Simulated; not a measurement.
# F4Tl2Ag, r2SCAN: a self-consistent calculation at fixed positions

Program: an electronic-structure code (development build), plane waves with its own PAW datasets. The cell is a known structure type with other elements put in, at an estimated volume. It was generated, and needn't be a real material.

## Input

Lengths are in Å, energies in eV and positions fractional. Keys for the starting density, mixing and convergence are left out.

```yaml
crystal:
  lattice:
    - [0.0, 4.266216, 0.0]
    - [4.266216, 0.0, 0.0]
    - [2.133108, 2.133108, -6.608397]
  atoms:
    - { symbol: F, position: [0.15, 0.15, 0.7] }
    - { symbol: F, position: [0.85, 0.85, 0.3] }
    - { symbol: Tl, position: [0.36, 0.36, 0.28] }
    - { symbol: Tl, position: [0.64, 0.64, 0.72] }
    - { symbol: F, position: [0.5, 0.0, 0.0] }
    - { symbol: F, position: [0.0, 0.5, 0.0] }
    - { symbol: Ag, position: [0.0, 0.0, 0.0] }
kpoints:
  mp_grid: { grid: [5, 5, 3], shift: [0.5, 0.5, 0.5] }
magnetization:
  spin_polarized: false
scf:
  occupations: { method: fermi_dirac }
  lower_state_search: "off"
hamiltonian:
  pseudopotentials: { kind: paw }
  xc: r2scan
basis:
  ecutwfc: 500
```

## Result

- Free energy: -33759.6092 eV per cell, -4822.8013 eV per atom (its zero depends on the PAW datasets)
- Energy extrapolated to zero smearing: -33759.5742 eV per cell
- Valence electrons: 73
- k-points at the start of the run: 24
- Spin: not polarised

Electrons near each atom are the smooth valence density's integral over a sphere (radii in Å: F 0.96, Tl 1.40, Ag 1.40). The spheres may overlap, only waves up to 11 Å⁻¹ are summed, and the values aren't ionic charges.

| Atom | Electrons |
|---|---|
| F 1 | 6.71 |
| F 2 | 6.71 |
| Tl 3 | 11.11 |
| Tl 4 | 11.11 |
| F 5 | 6.73 |
| F 6 | 6.73 |
| Ag 7 | 18.41 |

Long-wave Fourier components of the smooth valence density, as its integral over the cell times exp(-iG·r), in electrons:

| h k l | d, Å | Re | Im |
|---|---|---|---|
| 0 0 1 | 6.608 | 22.3 | 0.00 |
| 0 1 0 | 4.060 | 10.8 | 0.00 |
| 0 1 1 | 4.060 | 10.8 | 0.00 |
| 1 0 0 | 4.060 | 10.8 | 0.00 |
| 1 0 1 | 4.060 | 10.8 | 0.00 |
| 0 0 2 | 3.304 | 1.41 | 0.00 |
| 0 1 2 | 3.065 | 14.6 | 0.00 |
| 0 1 -1 | 3.065 | 14.6 | 0.00 |
| 1 0 2 | 3.065 | 14.6 | 0.00 |
| 1 0 -1 | 3.065 | 14.6 | 0.00 |
| 1 1 1 | 3.017 | 26.6 | 0.00 |
| 1 -1 0 | 3.017 | 26.6 | 0.00 |
| 1 1 0 | 2.744 | -4.36 | 0.00 |
| 1 1 2 | 2.744 | -4.36 | 0.00 |

This state isn't known to be the ground state.
